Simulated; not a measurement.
# ScMn4Pb8, PBE +U: a self-consistent calculation at fixed positions

Program: an electronic-structure code (development build), plane waves with its own PAW datasets. The cell is a known structure type with other elements put in, at an estimated volume. It was generated, and needn't be a real material.

## Input

Lengths are in Å, energies in eV and positions fractional. Keys for the starting density, mixing and convergence are left out.

```yaml
crystal:
  lattice:
    - [0.0, 0.0, 6.0496]
    - [5.241617, -5.241617, 3.0248]
    - [5.241617, 5.241617, -3.0248]
  atoms:
    - { symbol: Sc, position: [0.0, 0.0, 0.0] }
    - { symbol: Mn, position: [0.5, 0.0, 0.5] }
    - { symbol: Mn, position: [0.5, 0.5, 0.0] }
    - { symbol: Mn, position: [0.0, 0.0, 0.5] }
    - { symbol: Mn, position: [0.0, 0.5, 0.0] }
    - { symbol: Pb, position: [0.5, 0.781, 0.781] }
    - { symbol: Pb, position: [0.281, 0.219, 0.781] }
    - { symbol: Pb, position: [0.5, 0.219, 0.219] }
    - { symbol: Pb, position: [0.719, 0.781, 0.219] }
    - { symbol: Pb, position: [0.0, 0.3378, 0.3378] }
    - { symbol: Pb, position: [0.3378, 0.6622, 0.3378] }
    - { symbol: Pb, position: [0.0, 0.6622, 0.6622] }
    - { symbol: Pb, position: [0.6622, 0.3378, 0.6622] }
kpoints:
  mp_grid: { grid: [4, 3, 3], shift: [0.5, 0.5, 0.5] }
magnetization:
  spin_polarized: false
scf:
  occupations: { method: fermi_dirac }
  lower_state_search: "off"
hamiltonian:
  pseudopotentials: { kind: paw }
  xc: pbe
  hubbard:
    projectors: all-electron-ortho-atomic
    sites: [{ species: Mn, l: d, u_eff: 4.56 }]
basis:
  ecutwfc: 420
```

## Result

- Free energy: -112958.6074 eV per cell, -8689.1236 eV per atom (its zero depends on the PAW datasets)
- Energy extrapolated to zero smearing: -112958.4975 eV per cell
- Valence electrons: 183
- k-points at the start of the run: 12
- Spin: not polarised

Electrons near each atom are the smooth valence density's integral over a sphere (radii in Å: Sc 1.40, Mn 1.40, Pb 1.40). The spheres may overlap, only waves up to 11 Å⁻¹ are summed, and the values aren't ionic charges.

| Atom | Electrons |
|---|---|
| Sc 1 | 9.19 |
| Mn 2 | 14.04 |
| Mn 3 | 14.04 |
| Mn 4 | 14.04 |
| Mn 5 | 14.04 |
| Pb 6 | 12.05 |
| Pb 7 | 12.06 |
| Pb 8 | 12.05 |
| Pb 9 | 12.06 |
| Pb 10 | 12.02 |
| Pb 11 | 12.02 |
| Pb 12 | 12.02 |
| Pb 13 | 12.02 |

Eigenvalues of the Hubbard occupation matrices (for one spin):

- Mn 2 3d: 0.06 0.08 0.91 0.94 0.95
- Mn 3 3d: 0.06 0.08 0.91 0.94 0.95
- Mn 4 3d: 0.04 0.08 0.92 0.93 0.94
- Mn 5 3d: 0.04 0.08 0.92 0.93 0.94

Long-wave Fourier components of the smooth valence density, as its integral over the cell times exp(-iG·r), in electrons:

| h k l | d, Å | Re | Im |
|---|---|---|---|
| 0 0 1 | 7.413 | -6.69 | 0.00 |
| 0 1 0 | 7.413 | -6.69 | 0.00 |
| 0 1 1 | 5.242 | -29.8 | 0.00 |
| 0 1 -1 | 5.242 | -29.9 | 0.00 |
| 1 0 0 | 5.240 | -7.21 | 0.00 |
| 1 0 -1 | 5.240 | -7.21 | 0.00 |
| 1 1 0 | 5.240 | -7.21 | 0.00 |
| 1 1 -1 | 5.240 | -7.19 | 0.00 |
| 0 0 2 | 3.706 | 4.01 | 0.00 |
| 0 2 0 | 3.706 | 4.01 | 0.00 |
| 1 0 1 | 3.706 | 2.85 | 0.00 |
| 1 0 -2 | 3.706 | 2.85 | 0.00 |
| 1 1 1 | 3.706 | 2.87 | 0.00 |
| 1 1 -2 | 3.706 | 2.86 | 0.00 |

A later search on this cell and these settings reached a state 1.8 meV per atom lower, so the state above isn't the ground state.
